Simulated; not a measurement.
# Ba2Ni2F8, a composed functional: a self-consistent calculation at fixed positions

Program: an electronic-structure code (development build), plane waves with its own PAW datasets. The cell matches entry 4103705 of the Crystallography Open Database, at 1.006 times its volume per atom.

## Input

Lengths are in Å, energies in eV and positions fractional. Keys for the starting density, mixing and convergence are left out.

```yaml
crystal:
  lattice:
    - [4.167464, 0.0, 0.0]
    - [2.083732, -7.260572, 0.0]
    - [0.0, 0.0, -5.81948]
  atoms:
    - { symbol: Ba, position: [0.14581, 0.70838, 0.24417] }
    - { symbol: Ba, position: [0.85419, 0.29162, 0.74417] }
    - { symbol: Ni, position: [0.41216, 0.17568, 0.2805] }
    - { symbol: Ni, position: [0.58784, 0.82432, 0.7805] }
    - { symbol: F, position: [0.302, 0.396, 0.4826] }
    - { symbol: F, position: [0.698, 0.604, 0.9826] }
    - { symbol: F, position: [0.3329, 0.3342, 0.0107] }
    - { symbol: F, position: [0.6671, 0.6658, 0.5107] }
    - { symbol: F, position: [0.5243, 0.9514, 0.0939] }
    - { symbol: F, position: [0.4757, 0.0486, 0.5939] }
    - { symbol: F, position: [0.9202, 0.1596, 0.2853] }
    - { symbol: F, position: [0.0798, 0.8404, 0.7853] }
kpoints:
  mp_grid: { grid: [5, 3, 3], shift: [0.0, 0.0, 0.0] }
magnetization:
  spin_polarized: false
scf:
  occupations: { method: gaussian, width: 0.1443 }
  lower_state_search: "off"
hamiltonian:
  pseudopotentials: { kind: paw }
  xc:
    exchange: { pbe: { weight: 1.0, kappa: 1.259, mu: 0.1415 } }
    correlation: pbe
basis:
  ecutwfc: 420
```

## Result

- Free energy: -29787.7537 eV per cell, -2482.3128 eV per atom (its zero depends on the PAW datasets)
- Energy extrapolated to zero smearing: -29787.7176 eV per cell
- Valence electrons: 112
- k-points at the start of the run: 16
- Spin: not polarised

Electrons near each atom are the smooth valence density's integral over a sphere (radii in Å: Ba 1.40, Ni 1.38, F 0.96). The spheres may overlap, only waves up to 11 Å⁻¹ are summed, and the values aren't ionic charges.

| Atom | Electrons |
|---|---|
| Ba 1 | 7.34 |
| Ba 2 | 7.34 |
| Ni 3 | 17.75 |
| Ni 4 | 17.75 |
| F 5 | 6.71 |
| F 6 | 6.71 |
| F 7 | 6.71 |
| F 8 | 6.71 |
| F 9 | 6.69 |
| F 10 | 6.69 |
| F 11 | 6.67 |
| F 12 | 6.67 |

Long-wave Fourier components of the smooth valence density, as its integral over the cell times exp(-iG·r), in electrons:

| h k l | d, Å | Re | Im |
|---|---|---|---|
| 0 1 0 | 7.261 | 13.6 | 0.00 |
| 0 1 1 | 4.541 | -25.7 | 7.98 |
| 0 1 -1 | 4.541 | 25.7 | 7.98 |
| 1 0 0 | 4.006 | -30.6 | 0.00 |
| 1 1 0 | 4.006 | -30.6 | 0.00 |
| 0 2 0 | 3.630 | -23.4 | 0.00 |
| 1 0 1 | 3.300 | -16.3 | 3.66 |
| 1 0 -1 | 3.300 | 16.3 | 3.66 |
| 1 1 1 | 3.300 | 16.3 | -3.66 |
| 1 1 -1 | 3.300 | -16.3 | -3.66 |
| 1 2 0 | 3.158 | 6.72 | 0.00 |
| 1 -1 0 | 3.158 | 6.72 | 0.00 |
| 0 2 1 | 3.080 | -29.6 | 10.6 |
| 0 2 -1 | 3.080 | 29.6 | 10.6 |

This state isn't known to be the ground state.
